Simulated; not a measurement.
# Cs2U2Cu2Se6, LDA: a self-consistent calculation at fixed positions

Program: an electronic-structure code (development build), plane waves with its own PAW datasets. The cell is a known structure type with other elements put in, at an estimated volume. It was generated, and needn't be a real material.

## Input

Lengths are in Å, energies in eV and positions fractional. Keys for the starting density, mixing and convergence are left out.

```yaml
crystal:
  lattice:
    - [4.187987, 0.0, 0.0]
    - [2.093993, -7.943113, 0.0]
    - [0.0, 0.0, -10.811785]
  atoms:
    - { symbol: Cs, position: [0.74058, 0.51884, 0.75] }
    - { symbol: Cs, position: [0.25942, 0.48116, 0.25] }
    - { symbol: U, position: [0.0, 0.0, 0.0] }
    - { symbol: U, position: [0.0, 0.0, 0.5] }
    - { symbol: Cu, position: [0.46459, 0.07082, 0.75] }
    - { symbol: Cu, position: [0.53541, 0.92918, 0.25] }
    - { symbol: Se, position: [0.05358, 0.89284, 0.75] }
    - { symbol: Se, position: [0.94642, 0.10716, 0.25] }
    - { symbol: Se, position: [0.38467, 0.23066, 0.94237] }
    - { symbol: Se, position: [0.61533, 0.76934, 0.44237] }
    - { symbol: Se, position: [0.61533, 0.76934, 0.05763] }
    - { symbol: Se, position: [0.38467, 0.23066, 0.55763] }
kpoints:
  mp_grid: { grid: [5, 3, 2], shift: [0.5, 0.5, 0.0] }
magnetization:
  spin_polarized: false
scf:
  occupations: { method: fermi_dirac }
  lower_state_search: "off"
hamiltonian:
  pseudopotentials: { kind: paw }
  xc: lda
basis:
  ecutwfc: 420
```

## Result

- Free energy: -83859.3233 eV per cell, -6988.2769 eV per atom (its zero depends on the PAW datasets)
- Energy extrapolated to zero smearing: -83858.8896 eV per cell
- Valence electrons: 180
- k-points at the start of the run: 16
- Spin: not polarised

Electrons near each atom are the smooth valence density's integral over a sphere (radii in Å: Cs 1.40, U 1.40, Cu 1.40, Se 1.40). The spheres may overlap, only waves up to 11 Å⁻¹ are summed, and the values aren't ionic charges.

| Atom | Electrons |
|---|---|
| Cs 1 | 6.69 |
| Cs 2 | 6.69 |
| U 3 | 10.84 |
| U 4 | 10.84 |
| Cu 5 | 18.57 |
| Cu 6 | 18.57 |
| Se 7 | 15.16 |
| Se 8 | 15.16 |
| Se 9 | 15.11 |
| Se 10 | 15.11 |
| Se 11 | 15.11 |
| Se 12 | 15.11 |

Long-wave Fourier components of the smooth valence density, as the integral over the cell of the density times exp(-iG·r), in electrons:

| h k l | d, Å | Re | Im |
|---|---|---|---|
| 0 1 0 | 7.943 | 72.8 | 0.00 |
| 0 1 1 | 6.401 | 16.1 | 0.00 |
| 0 1 -1 | 6.401 | -16.1 | 0.00 |
| 0 0 2 | 5.406 | -12.6 | 0.00 |
| 0 1 2 | 4.469 | -18.0 | 0.00 |
| 0 1 -2 | 4.469 | -18.0 | 0.00 |
| 1 0 0 | 4.050 | -30.4 | 0.00 |
| 1 1 0 | 4.050 | -30.4 | 0.00 |
| 0 2 0 | 3.972 | 1.32 | 0.00 |
| 1 0 1 | 3.792 | 18.2 | 0.00 |
| 1 0 -1 | 3.792 | -18.2 | 0.00 |
| 1 1 1 | 3.792 | -18.2 | 0.00 |
| 1 1 -1 | 3.792 | 18.2 | 0.00 |
| 0 2 1 | 3.728 | 6.70 | 0.00 |

This state isn't known to be the ground state.
